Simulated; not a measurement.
# In2Br6, a composed functional: a self-consistent calculation at fixed positions

Program: an electronic-structure code (development build), plane waves with its own PAW datasets. The cell is a known structure type with other elements put in, then strained and with its atoms displaced. It was generated, and needn't be a real material.

## Input

Lengths are in Å, energies in eV and positions fractional. Keys for the starting density, mixing and convergence are left out.

```yaml
crystal:
  lattice:
    - [3.310264, 6.018169, -0.122245]
    - [3.464312, -6.10728, 0.044692]
    - [2.290873, 0.060083, -6.366513]
  atoms:
    - { symbol: In, position: [0.183522, 0.903934, 0.482768] }
    - { symbol: In, position: [0.798063, 0.164904, 0.536673] }
    - { symbol: Br, position: [0.590298, 0.948093, 0.24729] }
    - { symbol: Br, position: [0.014945, 0.322046, 0.748765] }
    - { symbol: Br, position: [0.42307, 0.063787, 0.735572] }
    - { symbol: Br, position: [0.893413, 0.570914, 0.267624] }
    - { symbol: Br, position: [0.768284, 0.798711, 0.755046] }
    - { symbol: Br, position: [0.257574, 0.263058, 0.231387] }
kpoints:
  mp_grid: { grid: [3, 3, 3], shift: [0.0, 0.0, 0.5] }
magnetization:
  spin_polarized: false
scf:
  occupations: { method: fermi_dirac, width: 0.1398 }
  lower_state_search: "off"
hamiltonian:
  pseudopotentials: { kind: paw }
  xc: { exchange: { slater: 0.79, rpw86: 0.21 }, correlation: vwn5 }
basis:
  ecutwfc: 420
```

## Result

- Free energy: -27393.9801 eV per cell, -3424.2475 eV per atom (its zero depends on the PAW datasets)
- Energy extrapolated to zero smearing: -27393.9782 eV per cell
- Valence electrons: 68
- k-points at the start of the run: 14
- Spin: not polarised

Electrons near each atom are the smooth valence density's integral over a sphere (radii in Å: In 1.40, Br 1.40). The spheres may overlap, only waves up to 11 Å⁻¹ are summed, and the values aren't ionic charges.

| Atom | Electrons |
|---|---|
| In 1 | 11.32 |
| In 2 | 11.73 |
| Br 3 | 6.00 |
| Br 4 | 6.23 |
| Br 5 | 6.21 |
| Br 6 | 5.98 |
| Br 7 | 6.06 |
| Br 8 | 6.04 |

Long-wave Fourier components of the smooth valence density, as the integral over the cell of the density times exp(-iG·r), in electrons:

| h k l | d, Å | Re | Im |
|---|---|---|---|
| 0 0 1 | 6.338 | -22.0 | 1.28 |
| 1 -1 0 | 6.059 | -9.66 | -1.06 |
| 0 1 0 | 5.702 | 18.2 | -6.36 |
| 1 0 0 | 5.545 | 8.12 | 3.70 |
| 0 1 1 | 5.064 | -10.1 | 6.77 |
| 1 0 1 | 5.045 | -11.8 | 1.29 |
| 1 -1 1 | 4.443 | 4.34 | 2.31 |
| 1 -1 -1 | 4.319 | 13.7 | 4.11 |
| 0 1 -1 | 3.719 | -14.0 | -1.33 |
| 1 0 -1 | 3.638 | -2.12 | -2.16 |
| 1 -2 0 | 3.461 | -17.4 | -6.19 |
| 2 -1 0 | 3.356 | -14.7 | -5.35 |
| 1 1 1 | 3.344 | -12.9 | 5.50 |
| 1 -2 -1 | 3.276 | -4.36 | 8.91 |

This state isn't known to be the ground state.
